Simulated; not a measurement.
# TmMg, r2SCAN: a self-consistent calculation at fixed positions

Program: an electronic-structure code (development build), plane waves with its own PAW datasets. The cell is strained, with displaced atoms. It was generated, and needn't be a real material.

## Input

Lengths are in Å, energies in eV and positions fractional. Keys for the starting density, mixing and convergence are left out.

```yaml
crystal:
  lattice:
    - [3.839278, -0.016752, 0.084175]
    - [-0.016752, 3.738068, -0.009695]
    - [0.084175, -0.009695, 3.822087]
  atoms:
    - { symbol: Tm, position: [0.538431, 0.526542, 0.50311] }
    - { symbol: Mg, position: [0.935869, 0.952334, 0.048097] }
kpoints:
  mp_grid: { grid: [5, 5, 5], shift: [0.5, 0.5, 0.5] }
magnetization:
  spin_polarized: false
scf:
  occupations: { method: gaussian, width: 0.038 }
  lower_state_search: standard
hamiltonian:
  pseudopotentials: { kind: paw }
  xc: r2scan
basis:
  ecutwfc: 500
```

## Result

- Free energy: -14847.8654 eV per cell, -7423.9327 eV per atom (its zero depends on the PAW datasets)
- Energy extrapolated to zero smearing: -14847.8587 eV per cell
- Valence electrons: 33
- k-points at the start of the run: 63
- Spin: not polarised

Electrons near each atom are the smooth valence density's integral over a sphere (radii in Å: Tm 1.40, Mg 1.40). The spheres may overlap, only waves up to 11 Å⁻¹ are summed, and the values aren't ionic charges.

| Atom | Electrons |
|---|---|
| Tm 1 | 20.88 |
| Mg 2 | 8.99 |

Long-wave Fourier components of the smooth valence density, as its integral over the cell times exp(-iG·r), in electrons:

| h k l | d, Å | Re | Im |
|---|---|---|---|
| 1 0 0 | 3.836 | -10.0 | 7.37 |
| 0 0 1 | 3.819 | -10.2 | -2.01 |
| 0 1 0 | 3.738 | -9.88 | 5.24 |
| 1 0 1 | 2.768 | 21.3 | -3.19 |
| 1 -1 0 | 2.689 | 21.4 | -0.41 |
| 0 1 -1 | 2.678 | 20.1 | 1.63 |
| 1 1 0 | 2.666 | 18.6 | -1.53 |
| 0 1 1 | 2.665 | 21.1 | -2.75 |
| 1 0 -1 | 2.649 | 19.3 | 1.08 |
| 1 -1 1 | 2.235 | -6.99 | 0.02 |
| 1 1 1 | 2.214 | -6.18 | 7.71 |
| 1 -1 -1 | 2.164 | -7.14 | 3.06 |
| 1 1 -1 | 2.159 | -8.50 | 9.82 |
| 2 0 0 | 1.918 | 13.8 | -1.19 |

This state isn't known to be the ground state.
